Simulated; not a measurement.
# SrHg, HSE06: a self-consistent calculation at fixed positions

Program: an electronic-structure code (development build), plane waves with its own PAW datasets. The cell is a known structure type with other elements put in, at an estimated volume. It was generated, and needn't be a real material.

## Input

Lengths are in Å, energies in eV and positions fractional. Keys for the starting density, mixing and convergence are left out.

```yaml
crystal:
  lattice:
    - [3.787331, 0.0, 0.0]
    - [0.0, 3.787331, 0.0]
    - [0.0, 0.0, 3.787331]
  atoms:
    - { symbol: Sr, position: [0.5, 0.5, 0.5] }
    - { symbol: Hg, position: [0.0, 0.0, 0.0] }
kpoints:
  mp_grid: { grid: [3, 3, 3], shift: [0, 0, 0] }
magnetization:
  spin_polarized: false
scf:
  occupations: { method: methfessel_paxton, width: 0.0173 }
hamiltonian:
  pseudopotentials: { kind: paw }
  xc: hse06
basis:
  ecutwfc: 420
```

## Result

The hybrid ran on the mesh above. Its free energy and density were then corrected to a 5×5×5 mesh, by adding the change that a PBE run showed between the two meshes.

- Free energy: -17364.1807 eV per cell, -8682.0903 eV per atom (its zero depends on the PAW datasets)
- Valence electrons: 30
- k-points at the start of the run: 4
- Spin: not polarised

Electrons near each atom are the smooth valence density's integral over a sphere (radii in Å: Sr 1.40, Hg 1.40). The spheres may overlap, only waves up to 11 Å⁻¹ are summed, and the values aren't ionic charges.

| Atom | Electrons |
|---|---|
| Sr 1 | 8.10 |
| Hg 2 | 18.67 |

Long-wave Fourier components of the smooth valence density, as its integral over the cell times exp(-iG·r), in electrons:

| h k l | d, Å | Re | Im |
|---|---|---|---|
| 0 0 1 | 3.787 | 8.90 | 0.00 |
| 0 1 0 | 3.787 | 8.90 | 0.00 |
| 1 0 0 | 3.787 | 8.90 | 0.00 |
| 0 1 1 | 2.678 | 15.2 | 0.00 |
| 0 1 -1 | 2.678 | 15.2 | 0.00 |
| 1 0 1 | 2.678 | 15.2 | 0.00 |
| 1 0 -1 | 2.678 | 15.2 | 0.00 |
| 1 1 0 | 2.678 | 15.2 | 0.00 |
| 1 -1 0 | 2.678 | 15.2 | 0.00 |
| 1 1 1 | 2.187 | 5.91 | 0.00 |
| 1 1 -1 | 2.187 | 5.91 | 0.00 |
| 1 -1 1 | 2.187 | 5.91 | 0.00 |
| 1 -1 -1 | 2.187 | 5.91 | 0.00 |
| 0 0 2 | 1.894 | 9.05 | 0.00 |

This state isn't known to be the ground state.
